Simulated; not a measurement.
# Sn2Zr6, a composed functional: a self-consistent calculation at fixed positions

Program: an electronic-structure code (development build), plane waves with its own PAW datasets. The cell is a known structure type with other elements put in, at an estimated volume, with no exact symmetry. It was generated, and needn't be a real material.

## Input

Lengths are in Å, energies in eV and positions fractional. Keys for the starting density, mixing and convergence are left out.

```yaml
crystal:
  lattice:
    - [5.95041136, -0.03389669, -0.08195147]
    - [-0.03389669, 5.76614742, 0.0298263]
    - [-0.08195147, 0.0298263, 5.85747136]
  atoms:
    - { symbol: Sn, position: [0.051664, 0.997358, 0.086099] }
    - { symbol: Sn, position: [0.46973, 0.496111, 0.486584] }
    - { symbol: Zr, position: [0.253417, 0.004596, 0.467755] }
    - { symbol: Zr, position: [0.548671, 0.780233, 0.018039] }
    - { symbol: Zr, position: [0.758128, 0.015261, 0.475261] }
    - { symbol: Zr, position: [0.446569, 0.270748, 0.980622] }
    - { symbol: Zr, position: [0.047091, 0.485079, 0.690823] }
    - { symbol: Zr, position: [0.974603, 0.445901, 0.213814] }
kpoints:
  mp_grid: { grid: [2, 2, 2], shift: [0, 0, 0] }
magnetization:
  spin_polarized: false
scf:
  occupations: { method: fermi_dirac }
hamiltonian:
  pseudopotentials: { kind: paw }
  xc: { preset: r2scan0, exx: 0.068 }
basis:
  ecutwfc: 500
```

## Result

The hybrid ran on the mesh above. Its free energy and density were then corrected to a 3×3×3 mesh, by adding the change that an r2SCAN run showed between the two meshes.

- Free energy: -37245.8443 eV per cell, -4655.7305 eV per atom (its zero depends on the PAW datasets)
- Valence electrons: 100
- k-points at the start of the run: 8
- Spin: not polarised

Electrons near each atom are the smooth valence density's integral over a sphere (radii in Å: Sn 1.40, Zr 1.40). The spheres may overlap, only waves up to 11 Å⁻¹ are summed, and the values aren't ionic charges.

| Atom | Electrons |
|---|---|
| Sn 1 | 12.57 |
| Sn 2 | 12.35 |
| Zr 3 | 10.12 |
| Zr 4 | 9.89 |
| Zr 5 | 9.94 |
| Zr 6 | 9.98 |
| Zr 7 | 9.96 |
| Zr 8 | 10.02 |

Long-wave Fourier components of the smooth valence density, as its integral over the cell times exp(-iG·r), in electrons:

| h k l | d, Å | Re | Im |
|---|---|---|---|
| 1 0 0 | 5.948 | 0.35 | -7.75 |
| 0 0 1 | 5.856 | -2.82 | -11.0 |
| 0 1 0 | 5.766 | 1.16 | -5.61 |
| 1 0 -1 | 4.232 | 0.16 | 4.91 |
| 1 -1 0 | 4.164 | 8.82 | 3.54 |
| 0 1 1 | 4.129 | 4.80 | -6.75 |
| 1 1 0 | 4.117 | 0.26 | -2.48 |
| 1 0 1 | 4.116 | 3.86 | -4.83 |
| 0 1 -1 | 4.088 | 5.08 | 8.63 |
| 1 -1 -1 | 3.437 | 4.66 | -0.03 |
| 1 1 -1 | 3.387 | 1.95 | 0.66 |
| 1 -1 1 | 3.352 | 1.70 | -8.18 |
| 1 1 1 | 3.349 | -12.8 | -10.1 |
| 2 0 0 | 2.974 | 22.3 | -2.24 |

This state isn't known to be the ground state.
